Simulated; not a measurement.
# Rb4OI2, r2SCAN: a self-consistent calculation at fixed positions

Program: an electronic-structure code (development build), plane waves with its own PAW datasets. The cell is a known structure type with other elements put in, then strained and with its atoms displaced. It was generated, and needn't be a real material.

## Input

Lengths are in Å, energies in eV and positions fractional. Keys for the starting density, mixing and convergence are left out.

```yaml
crystal:
  lattice:
    - [-0.047713, 5.366911, -0.058199]
    - [5.450004, -0.047713, 0.057214]
    - [2.603186, 2.759244, -9.333952]
  atoms:
    - { symbol: Rb, position: [0.474091, 0.99759, 0.988047] }
    - { symbol: Rb, position: [0.028543, 0.508757, 0.995461] }
    - { symbol: Rb, position: [0.134422, 0.123015, 0.72433] }
    - { symbol: Rb, position: [0.872753, 0.839337, 0.285924] }
    - { symbol: O, position: [0.026946, 0.966671, 0.990484] }
    - { symbol: I, position: [0.316077, 0.337761, 0.322784] }
    - { symbol: I, position: [0.636373, 0.65068, 0.685908] }
kpoints:
  mp_grid: { grid: [4, 4, 2], shift: [0.0, 0.5, 0.0] }
magnetization:
  spin_polarized: false
scf:
  occupations: { method: fermi_dirac }
  lower_state_search: "off"
hamiltonian:
  pseudopotentials: { kind: paw }
  xc: r2scan
basis:
  ecutwfc: 500
```

## Result

- Free energy: -28743.8591 eV per cell, -4106.2656 eV per atom (its zero depends on the PAW datasets)
- Energy extrapolated to zero smearing: -28743.8591 eV per cell
- Valence electrons: 76
- k-points at the start of the run: 16
- Spin: not polarised

Electrons near each atom are the smooth valence density's integral over a sphere (radii in Å: Rb 1.40, O 0.95, I 1.40). The spheres may overlap, only waves up to 11 Å⁻¹ are summed, and the values aren't ionic charges.

| Atom | Electrons |
|---|---|
| Rb 1 | 7.55 |
| Rb 2 | 7.52 |
| Rb 3 | 7.51 |
| Rb 4 | 7.47 |
| O 5 | 5.64 |
| I 6 | 15.12 |
| I 7 | 15.13 |

Long-wave Fourier components of the smooth valence density, as the integral over the cell of the density times exp(-iG·r), in electrons:

| h k l | d, Å | Re | Im |
|---|---|---|---|
| 0 0 1 | 9.330 | 5.72 | 1.68 |
| 0 1 0 | 5.260 | -1.57 | 2.08 |
| 0 1 1 | 5.201 | -0.65 | 2.95 |
| 1 0 1 | 5.186 | -1.49 | -5.46 |
| 1 0 0 | 5.128 | -0.09 | -5.68 |
| 0 0 2 | 4.665 | -10.9 | 3.67 |
| 0 1 -1 | 4.141 | 20.7 | 1.03 |
| 1 0 2 | 4.106 | 20.6 | 0.57 |
| 0 1 2 | 4.057 | 20.4 | 1.69 |
| 1 0 -1 | 4.021 | 20.2 | 1.43 |
| 1 -1 0 | 3.857 | 29.4 | -0.81 |
| 1 1 1 | 3.790 | 29.5 | 4.82 |
| 1 -1 1 | 3.602 | -16.9 | -2.54 |
| 1 -1 -1 | 3.527 | -16.5 | -3.01 |

This state isn't known to be the ground state.
